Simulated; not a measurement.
# Ca7F2Hf3, PBEsol: a self-consistent calculation at fixed positions

Program: an electronic-structure code (development build), plane waves with its own PAW datasets. The cell is a known structure type with other elements put in, then strained and with its atoms displaced. It was generated, and needn't be a real material.

## Input

Lengths are in Å, energies in eV and positions fractional. Keys for the starting density, mixing and convergence are left out.

```yaml
crystal:
  lattice:
    - [4.864332, -0.011588, -0.018143]
    - [2.461445, -12.233111, -0.018598]
    - [0.018069, -0.003755, -4.837367]
  atoms:
    - { symbol: Ca, position: [0.01801, 0.995252, 0.015861] }
    - { symbol: F, position: [0.111512, 0.804271, 0.005939] }
    - { symbol: F, position: [0.90256, 0.19846, 0.990617] }
    - { symbol: Ca, position: [0.409099, 0.202484, 0.02749] }
    - { symbol: Ca, position: [0.597819, 0.806534, 0.993067] }
    - { symbol: Ca, position: [0.206428, 0.597065, 0.002321] }
    - { symbol: Ca, position: [0.81225, 0.39688, 0.986233] }
    - { symbol: Hf, position: [0.310435, 0.417378, 0.526947] }
    - { symbol: Hf, position: [0.707664, 0.591162, 0.500444] }
    - { symbol: Hf, position: [0.492129, 0.998379, 0.492462] }
    - { symbol: Ca, position: [0.10664, 0.801887, 0.509601] }
    - { symbol: Ca, position: [0.882121, 0.20441, 0.500759] }
kpoints:
  mp_grid: { grid: [4, 2, 4], shift: [0.5, 0.0, 0.0] }
magnetization:
  spin_polarized: false
scf:
  occupations: { method: fermi_dirac }
  lower_state_search: "off"
hamiltonian:
  pseudopotentials: { kind: paw }
  xc: pbesol
basis:
  ecutwfc: 420
```

## Result

- Free energy: -60951.1570 eV per cell, -5079.2631 eV per atom (its zero depends on the PAW datasets)
- Energy extrapolated to zero smearing: -60950.8499 eV per cell
- Valence electrons: 162
- k-points at the start of the run: 16
- Spin: not polarised

Electrons near each atom are the smooth valence density's integral over a sphere (radii in Å: Ca 1.40, F 0.96, Hf 1.40). The spheres may overlap, only waves up to 11 Å⁻¹ are summed, and the values aren't ionic charges.

| Atom | Electrons |
|---|---|
| Ca 1 | 8.60 |
| F 2 | 6.72 |
| F 3 | 6.72 |
| Ca 4 | 8.55 |
| Ca 5 | 8.58 |
| Ca 6 | 8.57 |
| Ca 7 | 8.58 |
| Hf 8 | 23.84 |
| Hf 9 | 23.81 |
| Hf 10 | 23.82 |
| Ca 11 | 8.57 |
| Ca 12 | 8.55 |

Long-wave Fourier components of the smooth valence density, as its integral over the cell times exp(-iG·r), in electrons:

| h k l | d, Å | Re | Im |
|---|---|---|---|
| 0 1 0 | 12.227 | -7.46 | 1.08 |
| 0 2 0 | 6.114 | 21.1 | 1.53 |
| 0 0 1 | 4.837 | -29.9 | 2.17 |
| 1 1 0 | 4.775 | -8.09 | -1.05 |
| 1 0 0 | 4.766 | -14.2 | -1.21 |
| 0 1 1 | 4.500 | 15.4 | -6.74 |
| 0 1 -1 | 4.496 | 13.6 | 4.14 |
| 1 2 0 | 4.186 | 1.73 | -4.94 |
| 1 -1 0 | 4.168 | 0.74 | -2.02 |
| 0 3 0 | 4.076 | 1.68 | 3.18 |
| 0 2 1 | 3.796 | -40.0 | 2.23 |
| 0 2 -1 | 3.791 | -31.7 | 1.23 |
| 1 3 0 | 3.457 | -47.3 | 3.08 |
| 1 -2 0 | 3.441 | -48.6 | -2.84 |

This state isn't known to be the ground state.
